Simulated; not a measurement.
# CdAg, r2SCAN: a self-consistent calculation at fixed positions

Program: an electronic-structure code (development build), plane waves with its own PAW datasets. The cell is a known structure type with other elements put in, at an estimated volume. It was generated, and needn't be a real material.

## Input

Lengths are in Å, energies in eV and positions fractional. Keys for the starting density, mixing and convergence are left out.

```yaml
crystal:
  lattice:
    - [3.189167, 0.0, 0.0]
    - [0.0, 3.189167, 0.0]
    - [0.0, 0.0, 3.824767]
  atoms:
    - { symbol: Cd, position: [0.0, 0.0, 0.0] }
    - { symbol: Ag, position: [0.5, 0.5, 0.5] }
kpoints:
  mp_grid: { grid: [6, 6, 5], shift: [0.0, 0.0, 0.0] }
magnetization:
  spin_polarized: false
scf:
  occupations: { method: fermi_dirac }
  lower_state_search: "off"
hamiltonian:
  pseudopotentials: { kind: paw }
  xc: r2scan
basis:
  ecutwfc: 500
```

## Result

- Free energy: -15872.2465 eV per cell, -7936.1232 eV per atom (its zero depends on the PAW datasets)
- Energy extrapolated to zero smearing: -15872.2349 eV per cell
- Valence electrons: 39
- k-points at the start of the run: 30
- Spin: not polarised

Electrons near each atom are the smooth valence density's integral over a sphere (radii in Å: Cd 1.40, Ag 1.40). The spheres may overlap, only waves up to 11 Å⁻¹ are summed, and the values aren't ionic charges.

| Atom | Electrons |
|---|---|
| Cd 1 | 18.74 |
| Ag 2 | 18.05 |

Long-wave Fourier components of the smooth valence density, as its integral over the cell times exp(-iG·r), in electrons:

| h k l | d, Å | Re | Im |
|---|---|---|---|
| 0 0 1 | 3.825 | 0.80 | 0.00 |
| 0 1 0 | 3.189 | 0.81 | 0.00 |
| 1 0 0 | 3.189 | 0.81 | 0.00 |
| 0 1 1 | 2.449 | 22.1 | 0.00 |
| 0 1 -1 | 2.449 | 22.1 | 0.00 |
| 1 0 1 | 2.449 | 22.1 | 0.00 |
| 1 0 -1 | 2.449 | 22.1 | 0.00 |
| 1 1 0 | 2.255 | 20.3 | 0.00 |
| 1 -1 0 | 2.255 | 20.3 | 0.00 |
| 1 1 1 | 1.943 | 0.88 | 0.00 |
| 1 1 -1 | 1.943 | 0.88 | 0.00 |
| 1 -1 1 | 1.943 | 0.88 | 0.00 |
| 1 -1 -1 | 1.943 | 0.88 | 0.00 |
| 0 0 2 | 1.912 | 16.6 | 0.00 |

This state isn't known to be the ground state.
